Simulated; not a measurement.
# IrO6Ba2Sr, PBE: a self-consistent calculation at fixed positions

Program: an electronic-structure code (development build), plane waves with its own PAW datasets. The cell is strained, with displaced atoms. It was generated, and needn't be a real material.

## Input

Lengths are in Å, energies in eV and positions fractional. Keys for the starting density, mixing and convergence are left out.

```yaml
crystal:
  lattice:
    - [5.997103, -0.073092, -0.004044]
    - [2.891331, 5.102092, -0.127106]
    - [2.930619, 1.541897, 4.968547]
  atoms:
    - { symbol: Ir, position: [0.47444, 0.474638, 0.522788], spin: 1.0 }
    - { symbol: O, position: [0.722659, 0.731877, 0.277713], spin: 0.0 }
    - { symbol: O, position: [0.273074, 0.721227, 0.708273], spin: 0.0 }
    - { symbol: O, position: [0.729034, 0.241885, 0.74665], spin: 0.0 }
    - { symbol: O, position: [0.288827, 0.288786, 0.737798], spin: 0.0 }
    - { symbol: O, position: [0.261495, 0.731893, 0.271227], spin: 0.0 }
    - { symbol: O, position: [0.716761, 0.266671, 0.265442], spin: 0.0 }
    - { symbol: Ba, position: [0.280721, 0.218212, 0.247052], spin: 0.0 }
    - { symbol: Ba, position: [0.737072, 0.746372, 0.748513], spin: 0.0 }
    - { symbol: Sr, position: [0.999936, 0.966488, 0.024985], spin: 0.0 }
kpoints:
  mp_grid: { grid: [4, 4, 4], shift: [0.0, 0.0, 0.0] }
magnetization:
  spin_polarized: true
scf:
  occupations: { method: fermi_dirac, width: 0.0967 }
hamiltonian:
  pseudopotentials: { kind: paw }
  xc: pbe
basis:
  ecutwfc: 420
```

## Result

- Free energy: -30786.2321 eV per cell, -3078.6232 eV per atom (its zero depends on the PAW datasets)
- Energy extrapolated to zero smearing: -30786.1689 eV per cell
- Valence electrons: 83
- k-points at the start of the run: 36
- Spin: collinear
- Total spin moment of the cell: about 2.1 μB

Electrons near each atom are the smooth valence density's integral over a sphere (radii in Å: Ir 1.40, O 0.95, Ba 1.40, Sr 1.40). The spheres may overlap, only waves up to 11 Å⁻¹ are summed, and the values aren't ionic charges. The spin moments are the program's own, from other spheres that don't overlap.

| Atom | Electrons | Spin moment, μB |
|---|---|---|
| Ir 1 | 17.51 | 0.55 |
| O 2 | 5.64 | 0.06 |
| O 3 | 5.79 | 0.13 |
| O 4 | 5.61 | 0.08 |
| O 5 | 6.01 | 0.23 |
| O 6 | 5.66 | 0.08 |
| O 7 | 5.69 | 0.12 |
| Ba 8 | 7.36 | 0.01 |
| Ba 9 | 7.34 | 0.01 |
| Sr 10 | 8.47 | 0.00 |

Long-wave Fourier components of the smooth valence density, as its integral over the cell times exp(-iG·r), in electrons:

| h k l | d, Å | Re | Im |
|---|---|---|---|
| 0 0 1 | 5.008 | -10.3 | 0.52 |
| 0 1 0 | 4.934 | -8.86 | -0.32 |
| 1 0 0 | 4.930 | -13.0 | -1.80 |
| 1 1 1 | 4.784 | -11.3 | -1.61 |
| 1 0 1 | 4.343 | 18.4 | 0.27 |
| 1 1 0 | 4.286 | 18.6 | 7.58 |
| 0 1 1 | 4.140 | 19.0 | -2.90 |
| 0 1 -1 | 3.107 | 12.6 | 3.87 |
| 1 0 -1 | 3.028 | 12.8 | 4.26 |
| 1 -1 0 | 3.015 | 12.4 | -1.33 |
| 2 1 1 | 2.997 | 12.6 | 5.90 |
| 1 1 2 | 2.978 | 12.6 | -3.35 |
| 1 2 1 | 2.929 | 12.2 | 6.81 |
| 1 -1 1 | 2.631 | -5.98 | -0.33 |

This state isn't known to be the ground state.
